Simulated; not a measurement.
# NbO3Ca, PBE +U: a self-consistent calculation at fixed positions

Program: an electronic-structure code (development build), plane waves with its own PAW datasets. The cell is a known structure type with other elements put in, at an estimated volume. It was generated, and needn't be a real material.

## Input

Lengths are in Å, energies in eV and positions fractional. Keys for the starting density, mixing and convergence are left out.

```yaml
crystal:
  lattice:
    - [4.06169194, 0.0, 0.0]
    - [0.0, 4.06169194, 0.0]
    - [0.0, 0.0, 4.06169194]
  symmetry: { detect: false, time_reversal: true }
  atoms:
    - { symbol: Nb, position: [0.0, 0.0, 0.0], spin: 1.0 }
    - { symbol: O, position: [0.5, 0.0, 0.0] }
    - { symbol: O, position: [0.0, 0.5, 0.0] }
    - { symbol: O, position: [0.0, 0.0, 0.5] }
    - { symbol: Ca, position: [0.5, 0.5, 0.5] }
kpoints:
  mp_grid: { grid: [5, 5, 5], shift: [0.0, 0.0, 0.0] }
magnetization:
  spin_polarized: true
scf:
  occupations: { method: fermi_dirac }
  lower_state_search: "off"
hamiltonian:
  pseudopotentials: { kind: paw }
  xc: pbe
  hubbard:
    projectors: all-electron-ortho-atomic
    sites: [{ l: d, u_eff: 2.92, site: 0 }]
basis:
  ecutwfc: 420
```

## Result

- Free energy: -8074.3687 eV per cell, -1614.8737 eV per atom (its zero depends on the PAW datasets)
- Energy extrapolated to zero smearing: -8074.3548 eV per cell
- Valence electrons: 41
- k-points at the start of the run: 63
- Spin: collinear
- Total spin moment of the cell: about -1.0 μB

Electrons near each atom are the smooth valence density's integral over a sphere (radii in Å: Nb 1.40, O 0.95, Ca 1.40). The spheres may overlap, only waves up to 11 Å⁻¹ are summed, and the values aren't ionic charges. The spin moments are the program's own, from other spheres that don't overlap.

| Atom | Electrons | Spin moment, μB |
|---|---|---|
| Nb 1 | 11.89 | -0.49 |
| O 2 | 5.74 | 0.03 |
| O 3 | 5.74 | 0.03 |
| O 4 | 5.74 | 0.03 |
| Ca 5 | 8.27 | -0.03 |

Eigenvalues of the Hubbard occupation matrices (spin up; spin down):

- Nb 1 4d: 0.20 0.20 0.20 0.30 0.31; 0.32 0.32 0.53 0.53 0.53

Long-wave Fourier components of the smooth valence density, as the integral over the cell of the density times exp(-iG·r), in electrons:

| h k l | d, Å | Re | Im |
|---|---|---|---|
| 0 0 1 | 4.062 | 7.06 | 0.00 |
| 0 1 0 | 4.062 | 7.06 | 0.00 |
| 1 0 0 | 4.062 | 7.06 | 0.00 |
| 0 1 1 | 2.872 | 7.33 | 0.00 |
| 0 1 -1 | 2.872 | 7.33 | 0.00 |
| 1 0 1 | 2.872 | 7.33 | 0.00 |
| 1 0 -1 | 2.872 | 7.33 | 0.00 |
| 1 1 0 | 2.872 | 7.33 | 0.00 |
| 1 -1 0 | 2.872 | 7.33 | 0.00 |
| 1 1 1 | 2.345 | -10.6 | 0.00 |
| 1 1 -1 | 2.345 | -10.6 | 0.00 |
| 1 -1 1 | 2.345 | -10.6 | 0.00 |
| 1 -1 -1 | 2.345 | -10.6 | 0.00 |
| 0 0 2 | 2.031 | 16.8 | 0.00 |

This state isn't known to be the ground state.
